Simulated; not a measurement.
# TbSn2As2, a composed functional: a self-consistent calculation at fixed positions

Program: an electronic-structure code (development build), plane waves with its own PAW datasets. The cell is a known structure type with other elements put in, then strained and with its atoms displaced. It was generated, and needn't be a real material.

## Input

Lengths are in Å, energies in eV and positions fractional. Keys for the starting density, mixing and convergence are left out.

```yaml
crystal:
  lattice:
    - [2.085042, 3.598422, 0.069556]
    - [-1.942406, 3.516071, 0.02688]
    - [0.042888, -2.253512, 8.432731]
  atoms:
    - { symbol: Tb, position: [0.99431, 0.021142, 0.028488] }
    - { symbol: Sn, position: [0.24771, 0.215801, 0.613982] }
    - { symbol: Sn, position: [0.804291, 0.821951, 0.386017] }
    - { symbol: As, position: [0.426584, 0.389457, 0.200416] }
    - { symbol: As, position: [0.595615, 0.565543, 0.767596] }
kpoints:
  mp_grid: { grid: [5, 5, 2], shift: [0.0, 0.5, 0.5] }
magnetization:
  spin_polarized: false
scf:
  occupations: { method: fermi_dirac, width: 0.0242 }
  lower_state_search: standard
hamiltonian:
  pseudopotentials: { kind: paw }
  xc: { exchange: r2scan, correlation: pbesol }
basis:
  ecutwfc: 500
```

## Result

- Free energy: -31800.8606 eV per cell, -6360.1721 eV per atom (its zero depends on the PAW datasets)
- Energy extrapolated to zero smearing: -31800.8494 eV per cell
- Valence electrons: 77
- k-points at the start of the run: 25
- Spin: not polarised

Electrons near each atom are the smooth valence density's integral over a sphere (radii in Å: Tb 1.40, Sn 1.40, As 1.40). The spheres may overlap, only waves up to 11 Å⁻¹ are summed, and the values aren't ionic charges.

| Atom | Electrons |
|---|---|
| Tb 1 | 16.87 |
| Sn 2 | 12.30 |
| Sn 3 | 12.21 |
| As 4 | 14.39 |
| As 5 | 14.24 |

Long-wave Fourier components of the smooth valence density, as its integral over the cell times exp(-iG·r), in electrons:

| h k l | d, Å | Re | Im |
|---|---|---|---|
| 0 0 1 | 8.461 | 3.74 | -2.53 |
| 0 0 2 | 4.231 | -5.30 | -9.48 |
| 1 0 0 | 3.545 | -3.05 | 1.24 |
| 1 1 -1 | 3.507 | 1.78 | -0.13 |
| 1 1 0 | 3.446 | 7.82 | 3.84 |
| 0 1 0 | 3.410 | -0.02 | -5.08 |
| 1 0 -1 | 3.403 | 5.28 | 3.82 |
| 0 1 -1 | 3.327 | 4.48 | 2.67 |
| 1 0 1 | 3.150 | 6.24 | -3.54 |
| 1 1 -2 | 3.066 | 0.98 | 3.48 |
| 0 1 1 | 3.021 | 3.42 | -7.71 |
| 1 1 1 | 2.949 | 45.2 | -4.17 |
| 1 0 -2 | 2.874 | 44.6 | -3.49 |
| 0 1 -2 | 2.856 | 45.5 | -0.46 |

This state isn't known to be the ground state.
